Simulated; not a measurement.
# Cr2As2, LDA: a self-consistent calculation at fixed positions

Program: an electronic-structure code (development build), plane waves with its own PAW datasets. The cell is a known structure type with other elements put in, at an estimated volume. It was generated, and needn't be a real material.

## Input

Lengths are in Å, energies in eV and positions fractional. Keys for the starting density, mixing and convergence are left out.

```yaml
crystal:
  lattice:
    - [5.12084239, 2.56042119, 2.56042119]
    - [2.56042119, 5.12084239, 2.56042119]
    - [2.56042119, 2.56042119, 5.12084239]
  atoms:
    - { symbol: Cr, position: [0.0, 0.0, 0.0], spin: 3.0 }
    - { symbol: Cr, position: [0.5, 0.5, 0.5], spin: 3.0 }
    - { symbol: As, position: [0.25, 0.25, 0.25] }
    - { symbol: As, position: [0.75, 0.75, 0.75] }
kpoints:
  mp_grid: { grid: [6, 6, 6], shift: [0.5, 0.5, 0.5] }
magnetization:
  spin_polarized: true
scf:
  occupations: { method: gaussian, width: 0.0368 }
hamiltonian:
  pseudopotentials: { kind: paw }
  xc: lda
basis:
  ecutwfc: 420
```

## Result

- Free energy: -16192.6709 eV per cell, -4048.1677 eV per atom (its zero depends on the PAW datasets)
- Energy extrapolated to zero smearing: -16192.6701 eV per cell
- Valence electrons: 58
- k-points at the start of the run: 28
- Spin: collinear
- Total spin moment of the cell: about 5.8 μB

Electrons near each atom are the smooth valence density's integral over a sphere (radii in Å: Cr 1.40, As 1.40). The spheres may overlap, only waves up to 11 Å⁻¹ are summed, and the values aren't ionic charges. The spin moments are the program's own, from other spheres that don't overlap.

| Atom | Electrons | Spin moment, μB |
|---|---|---|
| Cr 1 | 13.32 | 2.77 |
| Cr 2 | 13.32 | 2.77 |
| As 3 | 14.28 | -0.13 |
| As 4 | 14.28 | -0.13 |

Long-wave Fourier components of the smooth valence density, as the integral over the cell of the density times exp(-iG·r), in electrons:

| h k l | d, Å | Re | Im |
|---|---|---|---|
| 0 1 1 | 2.957 | -1.37 | 0.00 |
| 1 1 0 | 2.957 | -1.37 | 0.00 |
| 1 0 1 | 2.957 | -1.37 | 0.00 |
| 2 2 2 | 2.957 | -1.38 | 0.00 |
| 1 1 2 | 2.560 | 34.6 | 0.00 |
| 1 2 1 | 2.560 | 34.6 | 0.00 |
| 2 1 1 | 2.560 | 34.6 | 0.00 |
| 0 1 -1 | 1.810 | 24.7 | 0.00 |
| 1 0 -1 | 1.810 | 24.7 | 0.00 |
| 1 -1 0 | 1.810 | 24.7 | 0.00 |
| 3 3 2 | 1.810 | 24.7 | 0.00 |
| 2 3 3 | 1.810 | 24.7 | 0.00 |
| 3 2 3 | 1.810 | 24.7 | 0.00 |
| 0 0 2 | 1.544 | -1.06 | 0.00 |

This state isn't known to be the ground state.
